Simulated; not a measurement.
# ZrF6Cs2, revPBE: a self-consistent calculation at fixed positions

Program: an electronic-structure code (development build), plane waves with its own PAW datasets. The cell is strained, with displaced atoms. It was generated, and needn't be a real material.

## Input

Lengths are in Å, energies in eV and positions fractional. Keys for the starting density, mixing and convergence are left out.

```yaml
crystal:
  lattice:
    - [3.309385, 5.565848, -0.015334]
    - [-3.184616, 5.493813, 0.117001]
    - [-0.103432, 0.045878, 4.886595]
  atoms:
    - { symbol: Zr, position: [0.987702, 0.014671, 0.00386] }
    - { symbol: F, position: [0.177111, 0.688041, 0.188598] }
    - { symbol: F, position: [0.166806, 0.15552, 0.207883] }
    - { symbol: F, position: [0.674873, 0.145051, 0.22738] }
    - { symbol: F, position: [0.843785, 0.309657, 0.830573] }
    - { symbol: F, position: [0.33722, 0.822602, 0.804358] }
    - { symbol: F, position: [0.89422, 0.836841, 0.799249] }
    - { symbol: Cs, position: [0.341287, 0.363414, 0.677105] }
    - { symbol: Cs, position: [0.676781, 0.628863, 0.324978] }
kpoints:
  mp_grid: { grid: [3, 3, 4], shift: [0.5, 0.5, 0.5] }
magnetization:
  spin_polarized: false
scf:
  occupations: { method: gaussian, width: 0.1106 }
  lower_state_search: "off"
hamiltonian:
  pseudopotentials: { kind: paw }
  xc: revpbe
basis:
  ecutwfc: 420
```

## Result

- Free energy: -20415.4829 eV per cell, -2268.3870 eV per atom (its zero depends on the PAW datasets)
- Energy extrapolated to zero smearing: -20415.4829 eV per cell
- Valence electrons: 72
- k-points at the start of the run: 18
- Spin: not polarised

Electrons near each atom are the smooth valence density's integral over a sphere (radii in Å: Zr 1.40, F 0.96, Cs 1.40). The spheres may overlap, only waves up to 11 Å⁻¹ are summed, and the values aren't ionic charges.

| Atom | Electrons |
|---|---|
| Zr 1 | 11.00 |
| F 2 | 6.76 |
| F 3 | 6.73 |
| F 4 | 6.72 |
| F 5 | 6.84 |
| F 6 | 6.70 |
| F 7 | 6.81 |
| Cs 8 | 6.72 |
| Cs 9 | 6.72 |

Long-wave Fourier components of the smooth valence density, as its integral over the cell times exp(-iG·r), in electrons:

| h k l | d, Å | Re | Im |
|---|---|---|---|
| 1 0 0 | 5.653 | 11.5 | -0.97 |
| 0 1 0 | 5.541 | 9.87 | -0.13 |
| 1 1 0 | 5.528 | 16.0 | 0.53 |
| 0 0 1 | 4.883 | 15.8 | -0.99 |
| 0 1 1 | 3.749 | 7.18 | -1.12 |
| 1 0 -1 | 3.745 | 13.6 | -1.62 |
| 1 1 1 | 3.695 | 12.6 | 0.44 |
| 1 0 1 | 3.647 | 11.0 | 0.74 |
| 1 1 -1 | 3.625 | 11.1 | -3.07 |
| 0 1 -1 | 3.583 | 14.8 | 1.42 |
| 1 -1 0 | 3.244 | 1.31 | 0.49 |
| 2 1 0 | 3.237 | 3.04 | 1.76 |
| 1 2 0 | 3.173 | 1.77 | 3.31 |
| 2 0 0 | 2.826 | -9.63 | 2.85 |

This state isn't known to be the ground state.
